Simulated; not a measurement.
# Mg2Se2, a composed functional: a self-consistent calculation at fixed positions

Program: an electronic-structure code (development build), plane waves with its own PAW datasets. The cell is strained, with displaced atoms. It was generated, and needn't be a real material.

## Input

Lengths are in Å, energies in eV and positions fractional. Keys for the starting density, mixing and convergence are left out.

```yaml
crystal:
  lattice:
    - [-2.763104, -0.102562, 2.888801]
    - [2.689975, 0.008781, 2.815672]
    - [0.111343, 5.392449, -0.093782]
  atoms:
    - { symbol: Mg, position: [0.012955, 0.98512, 0.995201] }
    - { symbol: Mg, position: [0.434778, 0.543507, 0.535251] }
    - { symbol: Se, position: [0.048744, 0.02107, 0.499323] }
    - { symbol: Se, position: [0.53131, 0.444115, 0.004543] }
kpoints:
  mp_grid: { grid: [3, 3, 2], shift: [0, 0, 0] }
magnetization:
  spin_polarized: false
scf:
  occupations: { method: fermi_dirac }
hamiltonian:
  pseudopotentials: { kind: paw }
  xc:
    exchange: pbe
    correlation: pbe
    exx: { coeff: 0.442, omega: 0.221 }
basis:
  ecutwfc: 420
```

## Result

The hybrid ran on the mesh above. Its free energy and density were then corrected to a 5×5×4 mesh, by adding the change that a PBE run showed between the two meshes.

- Free energy: -14797.4494 eV per cell, -3699.3624 eV per atom (its zero depends on the PAW datasets)
- Valence electrons: 52
- k-points at the start of the run: 10
- Spin: not polarised

Electrons near each atom are the smooth valence density's integral over a sphere (radii in Å: Mg 1.40, Se 1.40). The spheres may overlap, only waves up to 11 Å⁻¹ are summed, and the values aren't ionic charges.

| Atom | Electrons |
|---|---|
| Mg 1 | 8.85 |
| Mg 2 | 9.01 |
| Se 3 | 15.26 |
| Se 4 | 15.20 |

Long-wave Fourier components of the smooth valence density, as its integral over the cell times exp(-iG·r), in electrons:

| h k l | d, Å | Re | Im |
|---|---|---|---|
| 0 0 1 | 5.387 | 0.19 | 1.70 |
| 1 0 0 | 3.989 | 0.26 | -5.19 |
| 0 1 0 | 3.890 | 0.94 | -3.19 |
| 1 0 -1 | 3.290 | -9.40 | 9.13 |
| 0 1 1 | 3.163 | -8.54 | -4.75 |
| 0 1 -1 | 3.144 | -7.38 | -2.59 |
| 1 0 1 | 3.128 | -7.53 | 6.93 |
| 1 1 0 | 2.850 | 33.7 | -1.82 |
| 1 -1 0 | 2.724 | 30.6 | -3.95 |
| 0 0 2 | 2.693 | 32.9 | -2.97 |
| 1 1 -1 | 2.554 | 1.18 | 3.42 |
| 1 1 1 | 2.486 | 0.81 | 6.03 |
| 1 -1 -1 | 2.471 | 1.26 | -9.40 |
| 1 -1 1 | 2.392 | -0.72 | -7.16 |

This state isn't known to be the ground state.
